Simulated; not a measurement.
# TeFBr, revPBE0: a self-consistent calculation at fixed positions

Program: an electronic-structure code (development build), plane waves with its own PAW datasets. The system is an isolated atom, molecule or cluster in a periodic box.

## Input

Lengths are in Å, energies in eV and positions fractional. Keys for the starting density, mixing and convergence are left out.

```yaml
crystal:
  lattice:
    - [9.610768, 0.0, 0.0]
    - [0.0, 9.925407, 0.0]
    - [0.0, 0.0, 12.193892]
  atoms:
    - { symbol: Te, position: [0.53985677, 0.445556522, 0.465627741] }
    - { symbol: F, position: [0.477959121, 0.554040331, 0.362667605] }
    - { symbol: Br, position: [0.46014323, 0.554443478, 0.637332395] }
kpoints:
  mp_grid: { grid: [1, 1, 1], shift: [0, 0, 0] }
magnetization:
  spin_polarized: false
scf:
  occupations: { method: fermi_dirac }
hamiltonian:
  pseudopotentials: { kind: paw }
  xc: revpbe0
basis:
  ecutwfc: 420
```

## Result

- Free energy: -10584.9476 eV per cell, -3528.3159 eV per atom (its zero depends on the PAW datasets)
- Valence electrons: 30
- k-points at the start of the run: 1
- Spin: not polarised

Electrons near each atom are the smooth valence density's integral over a sphere (radii in Å: Te 1.40, F 0.96, Br 1.40). The spheres may overlap, only waves up to 11 Å⁻¹ are summed, and the values aren't ionic charges.

| Atom | Electrons |
|---|---|
| Te 1 | 14.50 |
| F 2 | 6.84 |
| Br 3 | 6.07 |

Long-wave Fourier components of the smooth valence density, as its integral over the cell times exp(-iG·r), in electrons:

| h k l | d, Å | Re | Im |
|---|---|---|---|
| 0 0 1 | 12.194 | -23.8 | -3.46 |
| 0 1 0 | 9.925 | -26.7 | -0.48 |
| 1 0 0 | 9.611 | -27.4 | 1.08 |
| 0 1 1 | 7.698 | 20.3 | 5.21 |
| 0 1 -1 | 7.698 | 22.0 | -1.47 |
| 1 0 1 | 7.548 | 22.9 | 1.74 |
| 1 0 -1 | 7.548 | 20.6 | -5.40 |
| 1 1 0 | 6.904 | 26.3 | -0.64 |
| 1 -1 0 | 6.904 | 22.6 | -1.43 |
| 0 0 2 | 6.097 | 10.5 | 6.60 |
| 1 1 1 | 6.008 | -21.3 | -3.54 |
| 1 1 -1 | 6.008 | -20.5 | 3.57 |
| 1 -1 1 | 6.008 | -19.5 | 0.09 |
| 1 -1 -1 | 6.008 | -16.2 | 6.67 |

This state isn't known to be the ground state.
